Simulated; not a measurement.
# SnCoS4Cu2, LDA +U: a self-consistent calculation at fixed positions

Program: an electronic-structure code (development build), plane waves with its own PAW datasets. The cell matches entry 1533607 of the Crystallography Open Database, at 1.002 times its volume per atom.

## Input

Lengths are in Å, energies in eV and positions fractional. Keys for the starting density, mixing and convergence are left out.

```yaml
crystal:
  lattice:
    - [0.0, 5.399471, 0.0]
    - [5.399471, 0.0, 0.0]
    - [2.699735, 2.699735, -5.39837]
  atoms:
    - { symbol: Sn, position: [0.5, 0.5, 0.0] }
    - { symbol: Co, position: [0.0, 0.0, 0.0] }
    - { symbol: S, position: [0.3753, 0.3753, 0.7336] }
    - { symbol: S, position: [0.6247, 0.1089, 0.2664] }
    - { symbol: S, position: [0.8911, 0.8911, 0.7336] }
    - { symbol: S, position: [0.1089, 0.6247, 0.2664] }
    - { symbol: Cu, position: [0.75, 0.25, 0.5] }
    - { symbol: Cu, position: [0.25, 0.75, 0.5] }
kpoints:
  mp_grid: { grid: [4, 4, 4], shift: [0.0, 0.0, 0.0] }
magnetization:
  spin_polarized: true
scf:
  occupations: { method: fermi_dirac }
hamiltonian:
  pseudopotentials: { kind: paw }
  xc: lda
  hubbard:
    projectors: all-electron-ortho-atomic
    sites:
      - { species: Co, l: d, u_eff: 5.39 }
      - { species: Cu, l: d, u_eff: 6.32 }
    double_counting: amf
basis:
  ecutwfc: 420
```

## Result

- Free energy: -27536.1688 eV per cell, -3442.0211 eV per atom (its zero depends on the PAW datasets)
- Energy extrapolated to zero smearing: -27536.1614 eV per cell
- Valence electrons: 93
- k-points at the start of the run: 36 (the crystal's symmetry wasn't imposed)
- Spin: collinear
- Total spin moment of the cell: about -1.0 μB

Electrons near each atom are the smooth valence density's integral over a sphere (radii in Å: Sn 1.40, Co 1.39, S 1.32, Cu 1.40). The spheres may overlap, only waves up to 11 Å⁻¹ are summed, and the values aren't ionic charges. The spin moments are the program's own, from other spheres that don't overlap.

| Atom | Electrons | Spin moment, μB |
|---|---|---|
| Sn 1 | 12.39 | 0.00 |
| Co 2 | 16.38 | -0.74 |
| S 3 | 5.44 | 0.00 |
| S 4 | 5.44 | -0.03 |
| S 5 | 5.44 | -0.03 |
| S 6 | 5.44 | -0.03 |
| Cu 7 | 18.85 | -0.03 |
| Cu 8 | 18.85 | -0.03 |

Long-wave Fourier components of the smooth valence density, as its integral over the cell times exp(-iG·r), in electrons:

| h k l | d, Å | Re | Im |
|---|---|---|---|
| 0 0 1 | 5.398 | -10.0 | 0.00 |
| 0 1 0 | 4.829 | 4.50 | 0.00 |
| 1 0 0 | 4.829 | 4.50 | 0.00 |
| 0 1 1 | 4.829 | 4.50 | 0.00 |
| 1 0 1 | 4.829 | 4.50 | 0.00 |
| 1 -1 0 | 3.818 | -8.57 | 0.00 |
| 1 1 1 | 3.818 | -8.57 | 0.00 |
| 1 1 0 | 3.117 | 50.6 | 11.1 |
| 1 -1 1 | 3.117 | 50.6 | 11.1 |
| 1 -1 -1 | 3.117 | 50.6 | -11.1 |
| 1 1 2 | 3.117 | 50.6 | -11.1 |
| 0 1 -1 | 2.995 | 3.99 | 0.00 |
| 1 0 -1 | 2.995 | 3.99 | 0.00 |
| 0 1 2 | 2.995 | 3.99 | 0.00 |

This state isn't known to be the ground state.
